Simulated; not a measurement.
# O3PbTi, PBE with spin-orbit coupling: a self-consistent calculation at fixed positions

Program: an electronic-structure code (development build), plane waves with its own PAW datasets. The cell is strained, with displaced atoms. It was generated, and needn't be a real material.

## Input

Lengths are in Å, energies in eV and positions fractional. Keys for the starting density, mixing and convergence are left out.

```yaml
crystal:
  lattice:
    - [4.04774894, -0.05779244, -0.01581891]
    - [-0.05779244, 3.87379526, 0.03827503]
    - [-0.01675454, 0.04053885, 4.14540287]
  atoms:
    - { symbol: O, position: [0.49714227, 0.00083836, 0.61080967] }
    - { symbol: O, position: [0.99197173, 0.48647985, 0.61623235] }
    - { symbol: O, position: [0.5052158, 0.50657711, 0.13471363] }
    - { symbol: Pb, position: [0.98913345, 0.9980901, 0.00376341] }
    - { symbol: Ti, position: [0.51042852, 0.50208365, 0.53684122], spin: 1, spin_axis: [-0.00404, 0.00978, 0.99994] }
kpoints:
  mp_grid: { grid: [5, 5, 4], shift: [0.0, 0.5, 0.0] }
magnetization:
  noncollinear: true
  spin_orbit: true
scf:
  occupations: { method: gaussian, width: 0.1395 }
hamiltonian:
  pseudopotentials: { kind: paw_fr }
  xc: pbe
basis:
  ecutwfc: 420
```

## Result

- Free energy: -16150.7094 eV per cell, -3230.1419 eV per atom (its zero depends on the PAW datasets)
- Energy extrapolated to zero smearing: -16150.7094 eV per cell
- Valence electrons: 44
- k-points at the start of the run: 100
- Spin: spinor wavefunctions, with every site's spin moment under 0.01 μB

Electrons near each atom are the smooth valence density's integral over a sphere (radii in Å: O 0.95, Pb 1.40, Ti 1.40). The spheres may overlap, only waves up to 11 Å⁻¹ are summed, and the values aren't ionic charges.

| Atom | Electrons |
|---|---|
| O 1 | 5.70 |
| O 2 | 5.66 |
| O 3 | 5.76 |
| Pb 4 | 11.82 |
| Ti 5 | 12.29 |

Long-wave Fourier components of the smooth valence density, as the integral over the cell of the density times exp(-iG·r), in electrons:

| h k l | d, Å | Re | Im |
|---|---|---|---|
| 0 0 1 | 4.145 | -3.40 | 4.66 |
| 1 0 0 | 4.046 | -4.36 | 1.56 |
| 0 1 0 | 3.872 | -4.31 | -0.02 |
| 1 0 -1 | 2.906 | 11.3 | -1.61 |
| 1 0 1 | 2.885 | 11.0 | 1.64 |
| 0 1 1 | 2.857 | 11.2 | 1.82 |
| 1 -1 0 | 2.839 | 9.52 | 0.10 |
| 0 1 -1 | 2.802 | 10.2 | -0.97 |
| 1 1 0 | 2.758 | 9.25 | -0.94 |
| 1 -1 -1 | 2.364 | 7.91 | 7.11 |
| 1 -1 1 | 2.321 | 7.86 | -5.78 |
| 1 1 1 | 2.305 | 7.95 | -5.20 |
| 1 1 -1 | 2.287 | 7.32 | 7.33 |
| 0 0 2 | 2.072 | 9.48 | -11.9 |

This state isn't known to be the ground state.
